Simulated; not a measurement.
# DyIn3, PBE: a self-consistent calculation at fixed positions

Program: an electronic-structure code (development build), plane waves with its own PAW datasets. The cell is a known structure type with other elements put in, then strained and with its atoms displaced. It was generated, and needn't be a real material.

## Input

Lengths are in Å, energies in eV and positions fractional. Keys for the starting density, mixing and convergence are left out.

```yaml
crystal:
  lattice:
    - [4.554066, -0.026121, -0.092776]
    - [-0.026121, 4.693569, -0.066272]
    - [-0.092776, -0.066272, 4.657997]
  atoms:
    - { symbol: Dy, position: [0.999292, 0.016528, 0.017778], spin: 5.0 }
    - { symbol: In, position: [0.993036, 0.513036, 0.533886] }
    - { symbol: In, position: [0.423101, 0.010708, 0.518969] }
    - { symbol: In, position: [0.498762, 0.428482, 0.00897] }
kpoints:
  mp_grid: { grid: [4, 4, 4], shift: [0.0, 0.0, 0.0] }
magnetization:
  spin_polarized: true
scf:
  occupations: { method: fermi_dirac }
hamiltonian:
  pseudopotentials: { kind: paw }
  xc: pbe
basis:
  ecutwfc: 420
```

## Result

- Free energy: -27400.1404 eV per cell, -6850.0351 eV per atom (its zero depends on the PAW datasets)
- Energy extrapolated to zero smearing: -27400.0614 eV per cell
- Valence electrons: 59
- k-points at the start of the run: 36
- Spin: collinear
- Total spin moment of the cell: about 4.6 μB

Electrons near each atom are the smooth valence density's integral over a sphere (radii in Å: Dy 1.40, In 1.40). The spheres may overlap, only waves up to 11 Å⁻¹ are summed, and the values aren't ionic charges. The spin moments are the program's own, from other spheres that don't overlap.

| Atom | Electrons | Spin moment, μB |
|---|---|---|
| Dy 1 | 17.88 | 4.60 |
| In 2 | 11.48 | -0.01 |
| In 3 | 11.54 | -0.01 |
| In 4 | 11.53 | -0.01 |

Long-wave Fourier components of the smooth valence density, as its integral over the cell times exp(-iG·r), in electrons:

| h k l | d, Å | Re | Im |
|---|---|---|---|
| 0 1 0 | 4.692 | 6.86 | -5.93 |
| 0 0 1 | 4.654 | 6.10 | 0.97 |
| 1 0 0 | 4.551 | 7.00 | -4.22 |
| 0 1 -1 | 3.353 | 6.20 | -3.29 |
| 1 0 -1 | 3.322 | 3.96 | 3.57 |
| 1 -1 0 | 3.287 | 5.58 | -7.34 |
| 0 1 1 | 3.258 | 5.24 | -6.82 |
| 1 1 0 | 3.247 | 4.93 | -0.76 |
| 1 0 1 | 3.190 | 4.61 | 3.15 |
| 1 1 -1 | 2.726 | 30.4 | 8.22 |
| 1 -1 -1 | 2.696 | 29.4 | 6.45 |
| 1 -1 1 | 2.673 | 30.3 | -1.03 |
| 1 1 1 | 2.604 | 29.6 | 0.50 |
| 0 2 0 | 2.346 | 25.2 | 0.70 |

This state isn't known to be the ground state. An open f shell has many self-consistent states, and a run often ends in a higher one.
